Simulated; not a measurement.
# ThSe, a composed functional: a self-consistent calculation at fixed positions

Program: an electronic-structure code (development build), plane waves with its own PAW datasets. The cell matches entry 1536157 of the Crystallography Open Database, at 0.996 times its volume per atom.

## Input

Lengths are in Å, energies in eV and positions fractional. Keys for the starting density, mixing and convergence are left out.

```yaml
crystal:
  lattice:
    - [0.0, 2.927777, 2.927777]
    - [2.927777, 0.0, 2.927777]
    - [2.927777, 2.927777, 0.0]
  atoms:
    - { symbol: Th, position: [0.0, 0.0, 0.0] }
    - { symbol: Se, position: [0.5, 0.5, 0.5] }
kpoints:
  mp_grid: { grid: [3, 3, 3], shift: [0, 0, 0] }
magnetization:
  spin_polarized: false
scf:
  occupations: { method: fermi_dirac }
hamiltonian:
  pseudopotentials: { kind: paw }
  xc:
    exchange: pbe
    correlation: pbe
    exx: { coeff: 0.268, omega: 0.31 }
basis:
  ecutwfc: 420
```

## Result

The hybrid ran on the mesh above. Its free energy and density were then corrected to a 5×5×5 mesh, by adding the change that a PBE run showed between the two meshes.

- Free energy: -18710.0651 eV per cell, -9355.0325 eV per atom (its zero depends on the PAW datasets)
- Valence electrons: 28
- k-points at the start of the run: 4
- Spin: not polarised

Electrons near each atom are the smooth valence density's integral over a sphere (radii in Å: Th 1.40, Se 1.40). The spheres may overlap, only waves up to 11 Å⁻¹ are summed, and the values aren't ionic charges.

| Atom | Electrons |
|---|---|
| Th 1 | 8.60 |
| Se 2 | 15.38 |

Long-wave Fourier components of the smooth valence density, as its integral over the cell times exp(-iG·r), in electrons:

| h k l | d, Å | Re | Im |
|---|---|---|---|
| 0 0 1 | 3.381 | -6.99 | 0.00 |
| 0 1 0 | 3.381 | -6.99 | 0.00 |
| 1 0 0 | 3.381 | -6.99 | 0.00 |
| 1 1 1 | 3.381 | -6.99 | 0.00 |
| 0 1 1 | 2.928 | 14.2 | 0.00 |
| 1 0 1 | 2.928 | 14.2 | 0.00 |
| 1 1 0 | 2.928 | 14.2 | 0.00 |
| 0 1 -1 | 2.070 | 9.28 | 0.00 |
| 1 0 -1 | 2.070 | 9.28 | 0.00 |
| 1 1 2 | 2.070 | 9.28 | 0.00 |
| 1 -1 0 | 2.070 | 9.28 | 0.00 |
| 1 2 1 | 2.070 | 9.28 | 0.00 |
| 2 1 1 | 2.070 | 9.28 | 0.00 |
| 0 1 2 | 1.766 | -6.36 | 0.00 |

This state isn't known to be the ground state.
